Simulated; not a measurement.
# Ba2SiWO6, r2SCAN: a self-consistent calculation at fixed positions

Program: an electronic-structure code (development build), plane waves with its own PAW datasets. The cell is a known structure type with other elements put in, at an estimated volume. It was generated, and needn't be a real material.

## Input

Lengths are in Å, energies in eV and positions fractional. Keys for the starting density, mixing and convergence are left out.

```yaml
crystal:
  lattice:
    - [0.0, 3.998971, 3.998971]
    - [3.998971, 0.0, 3.998971]
    - [3.998971, 3.998971, 0.0]
  atoms:
    - { symbol: Ba, position: [0.25, 0.25, 0.25] }
    - { symbol: Ba, position: [0.75, 0.75, 0.75] }
    - { symbol: Si, position: [0.0, 0.0, 0.0] }
    - { symbol: W, position: [0.5, 0.5, 0.5] }
    - { symbol: O, position: [0.73797, 0.26203, 0.26203] }
    - { symbol: O, position: [0.26203, 0.73797, 0.26203] }
    - { symbol: O, position: [0.26203, 0.73797, 0.73797] }
    - { symbol: O, position: [0.73797, 0.26203, 0.73797] }
    - { symbol: O, position: [0.26203, 0.26203, 0.73797] }
    - { symbol: O, position: [0.73797, 0.73797, 0.26203] }
kpoints:
  mp_grid: { grid: [4, 4, 4], shift: [0.0, 0.0, 0.0] }
magnetization:
  spin_polarized: true
  magnetic_field: 33.49
scf:
  occupations: { method: fermi_dirac, width: 0.0853 }
hamiltonian:
  pseudopotentials: { kind: paw }
  xc: r2scan
basis:
  ecutwfc: 500
```

## Result

- Free energy: -26384.6710 eV per cell, -2638.4671 eV per atom (its zero depends on the PAW datasets)
- Energy extrapolated to zero smearing: -26384.6236 eV per cell
- Valence electrons: 74
- k-points at the start of the run: 8
- Spin: collinear
- Total spin moment of the cell: about 0.7 μB

Electrons near each atom are the smooth valence density's integral over a sphere (radii in Å: Ba 1.40, Si 1.40, W 1.40, O 0.95). The spheres may overlap, only waves up to 11 Å⁻¹ are summed, and the values aren't ionic charges. The spin moments are the program's own, from other spheres that don't overlap.

| Atom | Electrons | Spin moment, μB |
|---|---|---|
| Ba 1 | 7.44 | 0.01 |
| Ba 2 | 7.44 | 0.01 |
| Si 3 | 3.44 | 0.02 |
| W 4 | 13.80 | 0.23 |
| O 5 | 5.80 | 0.01 |
| O 6 | 5.80 | 0.01 |
| O 7 | 5.80 | 0.01 |
| O 8 | 5.80 | 0.01 |
| O 9 | 5.80 | 0.01 |
| O 10 | 5.80 | 0.01 |

Long-wave Fourier components of the smooth valence density, as its integral over the cell times exp(-iG·r), in electrons:

| h k l | d, Å | Re | Im |
|---|---|---|---|
| 0 1 0 | 4.618 | -10.4 | 0.00 |
| 1 0 0 | 4.618 | -10.4 | 0.00 |
| 1 1 1 | 4.618 | -10.4 | 0.00 |
| 0 0 1 | 4.618 | -10.4 | 0.00 |
| 0 1 1 | 3.999 | 11.0 | 0.00 |
| 1 0 1 | 3.999 | 11.0 | 0.00 |
| 1 1 0 | 3.999 | 11.0 | 0.00 |
| 1 1 2 | 2.828 | 5.08 | 0.00 |
| 1 -1 0 | 2.828 | 5.08 | 0.00 |
| 0 1 -1 | 2.828 | 5.08 | 0.00 |
| 1 0 -1 | 2.828 | 5.08 | 0.00 |
| 1 2 1 | 2.828 | 5.08 | 0.00 |
| 2 1 1 | 2.828 | 5.08 | 0.00 |
| 0 1 2 | 2.412 | -4.46 | 0.00 |

This state isn't known to be the ground state.
